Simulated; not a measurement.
# InTlSe2, r2SCAN: a self-consistent calculation at fixed positions

Program: an electronic-structure code (development build), plane waves with its own PAW datasets. The cell is a known structure type with other elements put in, at an estimated volume. It was generated, and needn't be a real material.

## Input

Lengths are in Å, energies in eV and positions fractional. Keys for the starting density, mixing and convergence are left out.

```yaml
crystal:
  lattice:
    - [0.0, -2.027488, 3.365855]
    - [0.970541, -1.780106, -3.365855]
    - [7.95416, 0.0, 0.0]
  atoms:
    - { symbol: In, position: [0.5, 0.0, 0.5] }
    - { symbol: Tl, position: [0.0, 0.0, 0.0] }
    - { symbol: Se, position: [0.77, 0.54, 0.69] }
    - { symbol: Se, position: [0.23, 0.46, 0.31] }
kpoints:
  mp_grid: { grid: [5, 6, 3], shift: [0.5, 0.0, 0.5] }
magnetization:
  spin_polarized: false
scf:
  occupations: { method: fermi_dirac }
  lower_state_search: "off"
hamiltonian:
  pseudopotentials: { kind: paw }
  xc: r2scan
basis:
  ecutwfc: 500
```

## Result

- Free energy: -28029.1082 eV per cell, -7007.2771 eV per atom (its zero depends on the PAW datasets)
- Energy extrapolated to zero smearing: -28029.1075 eV per cell
- Valence electrons: 58
- k-points at the start of the run: 46
- Spin: not polarised

Electrons near each atom are the smooth valence density's integral over a sphere (radii in Å: In 1.40, Tl 1.40, Se 1.40). The spheres may overlap, only waves up to 11 Å⁻¹ are summed, and the values aren't ionic charges.

| Atom | Electrons |
|---|---|
| In 1 | 11.46 |
| Tl 2 | 11.20 |
| Se 3 | 15.12 |
| Se 4 | 15.12 |

Long-wave Fourier components of the smooth valence density, as the integral over the cell of the density times exp(-iG·r), in electrons:

| h k l | d, Å | Re | Im |
|---|---|---|---|
| 0 0 1 | 7.624 | -11.2 | 0.00 |
| 0 0 2 | 3.812 | -0.75 | 0.00 |
| 0 1 1 | 3.366 | 2.45 | 0.00 |
| 1 -1 0 | 3.366 | 2.45 | 0.00 |
| 1 0 0 | 3.366 | 2.45 | 0.00 |
| 0 1 0 | 3.262 | -6.74 | 0.00 |
| 1 0 1 | 3.262 | -6.74 | 0.00 |
| 1 -1 -1 | 3.262 | -6.74 | 0.00 |
| 0 1 2 | 2.924 | 33.0 | 0.00 |
| 1 0 -1 | 2.924 | 33.0 | 0.00 |
| 1 -1 1 | 2.924 | 33.0 | 0.00 |
| 0 1 -1 | 2.730 | 11.4 | 0.00 |
| 1 0 2 | 2.730 | 11.4 | 0.00 |
| 1 -1 -2 | 2.730 | 11.4 | 0.00 |

This state isn't known to be the ground state.
